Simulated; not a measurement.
# Co2O4, PBE +U: a self-consistent calculation at fixed positions

Program: an electronic-structure code (development build), plane waves with its own PAW datasets. The cell is a known structure type with other elements put in, at an estimated volume. It was generated, and needn't be a real material.

## Input

Lengths are in Å, energies in eV and positions fractional. Keys for the starting density, mixing and convergence are left out.

```yaml
crystal:
  lattice:
    - [4.54447351, 0.0, 0.0]
    - [0.0, 4.54447351, 0.0]
    - [0.0, 0.0, 2.98731728]
  atoms:
    - { symbol: Co, position: [0.0, 0.0, 0.0], spin: 5.0 }
    - { symbol: Co, position: [0.5, 0.5, 0.5], spin: 5.0 }
    - { symbol: O, position: [0.304, 0.304, 0.0] }
    - { symbol: O, position: [0.696, 0.696, 0.0] }
    - { symbol: O, position: [0.804, 0.196, 0.5] }
    - { symbol: O, position: [0.196, 0.804, 0.5] }
kpoints:
  mp_grid: { grid: [4, 4, 6], shift: [0.5, 0.5, 0.0] }
magnetization:
  spin_polarized: true
scf:
  occupations: { method: fermi_dirac, width: 0.0369 }
hamiltonian:
  pseudopotentials: { kind: paw }
  xc: pbe
  hubbard:
    projectors: all-electron-ortho-atomic
    sites: [{ species: Co, l: d, u_eff: 6.04 }]
basis:
  ecutwfc: 420
```

## Result

- Free energy: -12509.8040 eV per cell, -2084.9673 eV per atom (its zero depends on the PAW datasets)
- Energy extrapolated to zero smearing: -12509.7886 eV per cell
- Valence electrons: 58
- k-points at the start of the run: 12
- Spin: collinear
- Total spin moment of the cell: about 2.0 μB

Electrons near each atom are the smooth valence density's integral over a sphere (radii in Å: Co 1.39, O 0.95). The spheres may overlap, only waves up to 11 Å⁻¹ are summed, and the values aren't ionic charges. The spin moments are the program's own, from other spheres that don't overlap.

| Atom | Electrons | Spin moment, μB |
|---|---|---|
| Co 1 | 17.24 | 1.98 |
| Co 2 | 17.24 | 1.98 |
| O 3 | 5.55 | -0.53 |
| O 4 | 5.55 | -0.53 |
| O 5 | 5.55 | -0.53 |
| O 6 | 5.55 | -0.53 |

Long-wave Fourier components of the smooth valence density, as the integral over the cell of the density times exp(-iG·r), in electrons:

| h k l | d, Å | Re | Im |
|---|---|---|---|
| 1 1 0 | 3.213 | 27.4 | 0.00 |
| 1 -1 0 | 3.213 | 27.4 | 0.00 |
| 0 1 1 | 2.496 | 17.2 | 0.00 |
| 0 1 -1 | 2.496 | 17.2 | 0.00 |
| 1 0 1 | 2.496 | 17.2 | 0.00 |
| 1 0 -1 | 2.496 | 17.2 | 0.00 |
| 0 2 0 | 2.272 | 10.3 | 0.00 |
| 2 0 0 | 2.272 | 10.3 | 0.00 |
| 1 1 1 | 2.188 | -11.8 | 0.00 |
| 1 1 -1 | 2.188 | -11.8 | 0.00 |
| 1 -1 1 | 2.188 | 11.8 | 0.00 |
| 1 -1 -1 | 2.188 | 11.8 | 0.00 |
| 1 2 0 | 2.032 | 7.21 | 0.00 |
| 1 -2 0 | 2.032 | -7.21 | 0.00 |

This state isn't known to be the ground state.
